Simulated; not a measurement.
# Br4Mo4, a composed functional: a self-consistent calculation at fixed positions

Program: an electronic-structure code (development build), plane waves with its own PAW datasets. The cell is a known structure type with other elements put in, at an estimated volume. It was generated, and needn't be a real material.

## Input

Lengths are in Å, energies in eV and positions fractional. Keys for the starting density, mixing and convergence are left out.

```yaml
crystal:
  lattice:
    - [4.174629, 0.0, 0.0]
    - [0.0, 4.174629, 0.0]
    - [0.0, 0.0, 11.802849]
  atoms:
    - { symbol: Br, position: [0.25, 0.25, 0.157] }
    - { symbol: Br, position: [0.25, 0.25, 0.657] }
    - { symbol: Br, position: [0.75, 0.75, 0.343] }
    - { symbol: Br, position: [0.75, 0.75, 0.843] }
    - { symbol: Mo, position: [0.0, 0.0, 0.0] }
    - { symbol: Mo, position: [0.5, 0.0, 0.5] }
    - { symbol: Mo, position: [0.5, 0.5, 0.0] }
    - { symbol: Mo, position: [0.0, 0.5, 0.5] }
kpoints:
  mp_grid: { grid: [3, 3, 1], shift: [0, 0, 0] }
magnetization:
  spin_polarized: false
scf:
  occupations: { method: fermi_dirac }
hamiltonian:
  pseudopotentials: { kind: paw }
  xc:
    exchange: pbe
    correlation: pbe
    exx: [{ coeff: 0.321, omega: 0.8 }, { coeff: 0.079 }]
basis:
  ecutwfc: 420
```

## Result

The hybrid ran on the mesh above. Its free energy and density were then corrected to a 4×4×2 mesh, by adding the change that a PBE run showed between the two meshes.

- Free energy: -30966.3121 eV per cell, -3870.7890 eV per atom (its zero depends on the PAW datasets)
- Valence electrons: 84
- k-points at the start of the run: 3
- Spin: not polarised

Electrons near each atom are the smooth valence density's integral over a sphere (radii in Å: Br 1.40, Mo 1.40). The spheres may overlap, only waves up to 11 Å⁻¹ are summed, and the values aren't ionic charges.

| Atom | Electrons |
|---|---|
| Br 1 | 6.35 |
| Br 2 | 6.35 |
| Br 3 | 6.35 |
| Br 4 | 6.35 |
| Mo 5 | 12.58 |
| Mo 6 | 12.58 |
| Mo 7 | 12.58 |
| Mo 8 | 12.58 |

Long-wave Fourier components of the smooth valence density, as its integral over the cell times exp(-iG·r), in electrons:

| h k l | d, Å | Re | Im |
|---|---|---|---|
| 0 0 2 | 5.901 | 38.4 | 0.00 |
| 0 1 2 | 3.408 | -12.6 | 0.00 |
| 0 1 -2 | 3.408 | 12.6 | 0.00 |
| 1 0 2 | 3.408 | -12.6 | 0.00 |
| 1 0 -2 | 3.408 | 12.6 | 0.00 |
| 1 1 0 | 2.952 | -10.9 | 0.00 |
| 1 -1 0 | 2.952 | 10.9 | 0.00 |
| 0 0 4 | 2.951 | 22.8 | 0.00 |
| 1 1 1 | 2.864 | 28.9 | 0.00 |
| 1 1 -1 | 2.864 | 28.9 | 0.00 |
| 1 -1 1 | 2.864 | 28.9 | 0.00 |
| 1 -1 -1 | 2.864 | 28.9 | 0.00 |
| 1 1 2 | 2.640 | 3.25 | 0.00 |
| 1 1 -2 | 2.640 | 3.25 | 0.00 |

This state isn't known to be the ground state.
